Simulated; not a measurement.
# O8Ni2Mn4, PBE +U: a self-consistent calculation at fixed positions

Program: an electronic-structure code (development build), plane waves with its own PAW datasets. The cell is strained, with displaced atoms. It was generated, and needn't be a real material.

## Input

Lengths are in Å, energies in eV and positions fractional. Keys for the starting density, mixing and convergence are left out.

```yaml
crystal:
  lattice:
    - [-0.02317, 4.210106, 4.246151]
    - [4.271282, -0.033572, 4.256553]
    - [4.244283, 4.193511, -0.006574]
  atoms:
    - { symbol: O, position: [0.388335, 0.414063, 0.372206] }
    - { symbol: O, position: [0.422132, 0.872895, 0.865839] }
    - { symbol: O, position: [0.390174, 0.398357, 0.848044] }
    - { symbol: O, position: [0.888323, 0.395799, 0.848942] }
    - { symbol: O, position: [0.846954, 0.382902, 0.403347] }
    - { symbol: O, position: [0.837409, 0.849567, 0.88962] }
    - { symbol: O, position: [0.388024, 0.874201, 0.370026] }
    - { symbol: O, position: [0.869243, 0.868347, 0.400531] }
    - { symbol: Ni, position: [0.974785, 0.026207, 0.980129], spin: 2.0 }
    - { symbol: Ni, position: [0.239146, 0.25886, 0.234332], spin: 2.0 }
    - { symbol: Mn, position: [0.639613, 0.604048, 0.598857], spin: 4.5 }
    - { symbol: Mn, position: [0.144959, 0.586469, 0.628082], spin: 4.5 }
    - { symbol: Mn, position: [0.611325, 0.634923, 0.116453], spin: 4.5 }
    - { symbol: Mn, position: [0.608361, 0.117235, 0.629099], spin: 4.5 }
kpoints:
  mp_grid: { grid: [4, 4, 4], shift: [0.5, 0.0, 0.5] }
magnetization:
  spin_polarized: true
scf:
  occupations: { method: fermi_dirac }
hamiltonian:
  pseudopotentials: { kind: paw }
  xc: pbe
  hubbard:
    projectors: all-electron-ortho-atomic
    sites: [{ species: Ni, l: d, u_eff: 3.47 }]
basis:
  ecutwfc: 420
```

## Result

- Free energy: -31809.8090 eV per cell, -2272.1292 eV per atom (its zero depends on the PAW datasets)
- Energy extrapolated to zero smearing: -31809.6972 eV per cell
- Valence electrons: 144
- k-points at the start of the run: 32
- Spin: collinear
- Total spin moment of the cell: about 3.9 μB

Electrons near each atom are the smooth valence density's integral over a sphere (radii in Å: O 0.95, Ni 1.38, Mn 1.40). The spheres may overlap, only waves up to 11 Å⁻¹ are summed, and the values aren't ionic charges. The spin moments are the program's own, from other spheres that don't overlap.

| Atom | Electrons | Spin moment, μB |
|---|---|---|
| O 1 | 5.75 | 0.00 |
| O 2 | 5.72 | -0.01 |
| O 3 | 5.72 | -0.02 |
| O 4 | 5.73 | 0.01 |
| O 5 | 5.73 | 0.02 |
| O 6 | 5.69 | -0.05 |
| O 7 | 5.64 | 0.03 |
| O 8 | 5.62 | -0.07 |
| Ni 9 | 17.61 | -1.42 |
| Ni 10 | 17.77 | -1.39 |
| Mn 11 | 15.09 | 2.83 |
| Mn 12 | 14.98 | 3.09 |
| Mn 13 | 15.20 | 2.90 |
| Mn 14 | 14.88 | -2.95 |

Long-wave Fourier components of the smooth valence density, as its integral over the cell times exp(-iG·r), in electrons:

| h k l | d, Å | Re | Im |
|---|---|---|---|
| 0 1 0 | 4.932 | -7.95 | 0.04 |
| 1 0 0 | 4.916 | -6.63 | 6.10 |
| 0 0 1 | 4.890 | -3.37 | 5.59 |
| 1 1 1 | 4.880 | -6.21 | -4.11 |
| 0 1 1 | 4.269 | 7.53 | -0.80 |
| 1 1 0 | 4.255 | -4.29 | -0.91 |
| 1 0 1 | 4.218 | -0.60 | 1.74 |
| 1 -1 0 | 3.018 | 26.7 | 10.1 |
| 1 2 1 | 3.015 | 28.1 | -2.74 |
| 1 0 -1 | 3.012 | 26.9 | -0.76 |
| 0 1 -1 | 3.002 | 26.1 | -0.89 |
| 2 1 1 | 2.990 | 27.3 | 8.18 |
| 1 1 2 | 2.983 | 27.1 | 2.48 |
| 0 2 1 | 2.581 | 14.8 | 26.4 |

This state isn't known to be the ground state.
